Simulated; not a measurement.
# Si2Rh2, PBE with spin-orbit coupling: a self-consistent calculation at fixed positions

Program: an electronic-structure code (development build), plane waves with its own PAW datasets. The cell is a known structure type with other elements put in, at an estimated volume. It was generated, and needn't be a real material.

## Input

Lengths are in Å, energies in eV and positions fractional. Keys for the starting density, mixing and convergence are left out.

```yaml
crystal:
  lattice:
    - [2.89437029, 0.0, 2.89437029]
    - [0.0, 2.89437029, 0.0]
    - [2.89437029, 0.0, -2.89437029]
  atoms:
    - { symbol: Si, position: [0.0, 0.0, 0.0] }
    - { symbol: Si, position: [0.5, 0.0, 0.5] }
    - { symbol: Rh, position: [0.0, 0.5, 0.5], spin: 1, spin_axis: [0.70711, 0.0, -0.70711] }
    - { symbol: Rh, position: [0.5, 0.5, 0.0], spin: 1, spin_axis: [0.70711, 0.0, -0.70711] }
kpoints:
  mp_grid: { grid: [5, 6, 5], shift: [0.0, 0.0, 0.0] }
magnetization:
  noncollinear: true
  spin_orbit: true
scf:
  occupations: { method: fermi_dirac }
hamiltonian:
  pseudopotentials: { kind: paw_fr }
  xc: pbe
basis:
  ecutwfc: 420
```

## Result

- Free energy: -14082.8930 eV per cell, -3520.7233 eV per atom (its zero depends on the PAW datasets)
- Energy extrapolated to zero smearing: -14082.8382 eV per cell
- Valence electrons: 42
- k-points at the start of the run: 36
- Spin: spinor wavefunctions, with every site's spin moment under 0.01 μB

Electrons near each atom are the smooth valence density's integral over a sphere (radii in Å: Si 1.40, Rh 1.40). The spheres may overlap, only waves up to 11 Å⁻¹ are summed, and the values aren't ionic charges.

| Atom | Electrons |
|---|---|
| Si 1 | 3.94 |
| Si 2 | 3.94 |
| Rh 3 | 16.82 |
| Rh 4 | 16.82 |

Long-wave Fourier components of the smooth valence density, as its integral over the cell times exp(-iG·r), in electrons:

| h k l | d, Å | Re | Im |
|---|---|---|---|
| 0 1 0 | 2.894 | -18.9 | 0.00 |
| 1 0 1 | 2.894 | -18.9 | 0.00 |
| 1 0 -1 | 2.894 | -18.9 | 0.00 |
| 0 0 2 | 2.047 | 13.9 | 0.00 |
| 1 1 1 | 2.047 | 13.9 | 0.00 |
| 1 1 -1 | 2.047 | 13.9 | 0.00 |
| 1 -1 1 | 2.047 | 13.9 | 0.00 |
| 1 -1 -1 | 2.047 | 13.9 | 0.00 |
| 2 0 0 | 2.047 | 13.9 | 0.00 |
| 0 1 2 | 1.671 | -9.96 | 0.00 |
| 0 1 -2 | 1.671 | -9.96 | 0.00 |
| 2 1 0 | 1.671 | -9.96 | 0.00 |
| 2 -1 0 | 1.671 | -9.96 | 0.00 |
| 0 2 0 | 1.447 | 6.48 | 0.00 |

This state isn't known to be the ground state.
